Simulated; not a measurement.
# Li4Co2Sn2Se8, r2SCAN: a self-consistent calculation at fixed positions

Program: an electronic-structure code (development build), plane waves with its own PAW datasets. The cell is a known structure type with other elements put in, then strained and with its atoms displaced. It was generated, and needn't be a real material.

## Input

Lengths are in Å, energies in eV and positions fractional. Keys for the starting density, mixing and convergence are left out.

```yaml
crystal:
  lattice:
    - [6.601285, -0.025051, -0.278282]
    - [-0.026533, 7.019743, 0.16069]
    - [-0.346625, 0.189911, 7.974781]
  atoms:
    - { symbol: Li, position: [0.299519, 0.167793, 0.431366] }
    - { symbol: Li, position: [0.783525, 0.8493, 0.935539] }
    - { symbol: Li, position: [0.303616, 0.642278, 0.189707] }
    - { symbol: Li, position: [0.789002, 0.339763, 0.695054] }
    - { symbol: Co, position: [0.779808, 0.324306, 0.220787] }
    - { symbol: Co, position: [0.317761, 0.68084, 0.716011] }
    - { symbol: Sn, position: [0.313424, 0.161365, 0.955016] }
    - { symbol: Sn, position: [0.754086, 0.824743, 0.484802] }
    - { symbol: Se, position: [0.420926, 0.314798, 0.196019] }
    - { symbol: Se, position: [0.929995, 0.695727, 0.736516] }
    - { symbol: Se, position: [0.90092, 0.208695, 0.959841] }
    - { symbol: Se, position: [0.434529, 0.821762, 0.436669] }
    - { symbol: Se, position: [0.428937, 0.859548, 0.940416] }
    - { symbol: Se, position: [0.916918, 0.157837, 0.444505] }
    - { symbol: Se, position: [0.421306, 0.308994, 0.724295] }
    - { symbol: Se, position: [0.931532, 0.647564, 0.212154] }
kpoints:
  mp_grid: { grid: [3, 3, 3], shift: [0.0, 0.0, 0.5] }
magnetization:
  spin_polarized: false
scf:
  occupations: { method: gaussian, width: 0.042 }
  lower_state_search: "off"
hamiltonian:
  pseudopotentials: { kind: paw }
  xc: r2scan
basis:
  ecutwfc: 500
```

## Result

- Free energy: -66990.2374 eV per cell, -4186.8898 eV per atom (its zero depends on the PAW datasets)
- Energy extrapolated to zero smearing: -66990.2293 eV per cell
- Valence electrons: 202
- k-points at the start of the run: 14
- Spin: not polarised

Electrons near each atom are the smooth valence density's integral over a sphere (radii in Å: Li 1.40, Co 1.39, Sn 1.40, Se 1.40). The spheres may overlap, only waves up to 11 Å⁻¹ are summed, and the values aren't ionic charges.

| Atom | Electrons |
|---|---|
| Li 1 | 2.87 |
| Li 2 | 3.03 |
| Li 3 | 2.86 |
| Li 4 | 2.87 |
| Co 5 | 16.59 |
| Co 6 | 16.25 |
| Sn 7 | 12.74 |
| Sn 8 | 12.64 |
| Se 9 | 15.36 |
| Se 10 | 15.19 |
| Se 11 | 15.04 |
| Se 12 | 15.45 |
| Se 13 | 15.37 |
| Se 14 | 15.17 |
| Se 15 | 15.33 |
| Se 16 | 14.99 |

Long-wave Fourier components of the smooth valence density, as its integral over the cell times exp(-iG·r), in electrons:

| h k l | d, Å | Re | Im |
|---|---|---|---|
| 0 0 1 | 7.947 | 4.67 | 1.51 |
| 0 1 0 | 7.014 | 0.69 | -3.14 |
| 1 0 0 | 6.583 | -9.57 | 4.30 |
| 0 1 1 | 5.384 | -25.2 | -19.1 |
| 1 0 -1 | 5.296 | -28.9 | -2.56 |
| 0 1 -1 | 5.142 | 19.4 | -28.4 |
| 1 0 1 | 4.870 | 23.5 | -21.2 |
| 1 -1 0 | 4.811 | -14.9 | 0.26 |
| 1 1 0 | 4.789 | 0.74 | -3.50 |
| 1 -1 -1 | 4.298 | -2.80 | -25.3 |
| 1 1 -1 | 4.158 | 4.07 | -4.45 |
| 1 1 1 | 4.048 | -16.7 | -4.68 |
| 0 0 2 | 3.973 | -15.2 | 8.63 |
| 1 -1 1 | 3.954 | -15.2 | -11.4 |

This state isn't known to be the ground state.
